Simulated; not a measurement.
# Sr2NBr, PBE: a self-consistent calculation at fixed positions

Program: an electronic-structure code (development build), plane waves with its own PAW datasets. The cell is strained, with displaced atoms. It was generated, and needn't be a real material.

## Input

Lengths are in Å, energies in eV and positions fractional. Keys for the starting density, mixing and convergence are left out.

```yaml
crystal:
  lattice:
    - [4.003227, -0.017582, 0.005649]
    - [-2.01684, 3.480763, -0.009884]
    - [0.020608, -2.329734, 7.48618]
  atoms:
    - { symbol: Sr, position: [0.222743, 0.46107, 0.674809] }
    - { symbol: Sr, position: [0.711005, 0.47501, 0.261032] }
    - { symbol: "N", position: [0.383219, 0.936313, 0.518229] }
    - { symbol: Br, position: [0.962943, 0.96064, 0.001269] }
kpoints:
  mp_grid: { grid: [5, 5, 3], shift: [0.0, 0.0, 0.5] }
magnetization:
  spin_polarized: false
scf:
  occupations: { method: fermi_dirac }
  lower_state_search: "off"
hamiltonian:
  pseudopotentials: { kind: paw }
  xc: pbe
basis:
  ecutwfc: 420
```

## Result

- Free energy: -10259.9010 eV per cell, -2564.9752 eV per atom (its zero depends on the PAW datasets)
- Energy extrapolated to zero smearing: -10259.9004 eV per cell
- Valence electrons: 32
- k-points at the start of the run: 38
- Spin: not polarised

Electrons near each atom are the smooth valence density's integral over a sphere (radii in Å: Sr 1.40, N 1.02, Br 1.40). The spheres may overlap, only waves up to 11 Å⁻¹ are summed, and the values aren't ionic charges.

| Atom | Electrons |
|---|---|
| Sr 1 | 8.16 |
| Sr 2 | 8.05 |
| N 3 | 4.58 |
| Br 4 | 6.18 |

Long-wave Fourier components of the smooth valence density, as the integral over the cell of the density times exp(-iG·r), in electrons:

| h k l | d, Å | Re | Im |
|---|---|---|---|
| 0 0 1 | 7.481 | -3.42 | -0.36 |
| 0 0 2 | 3.741 | -1.06 | -4.96 |
| 1 -1 0 | 3.438 | 0.72 | -1.33 |
| 0 1 -1 | 3.433 | 2.43 | -1.03 |
| 1 0 0 | 3.415 | 0.16 | -1.97 |
| 1 -1 1 | 3.329 | -2.84 | -1.39 |
| 0 1 0 | 3.313 | -3.33 | 0.24 |
| 1 0 -1 | 3.302 | -4.05 | 3.63 |
| 0 1 -2 | 2.958 | 13.5 | 1.21 |
| 1 -1 -1 | 2.952 | 14.4 | -0.15 |
| 1 0 1 | 2.942 | 13.7 | 6.19 |
| 1 -1 2 | 2.757 | 2.65 | 1.02 |
| 0 1 1 | 2.741 | 1.63 | 0.62 |
| 1 0 -2 | 2.737 | 4.91 | -2.79 |

This state isn't known to be the ground state.
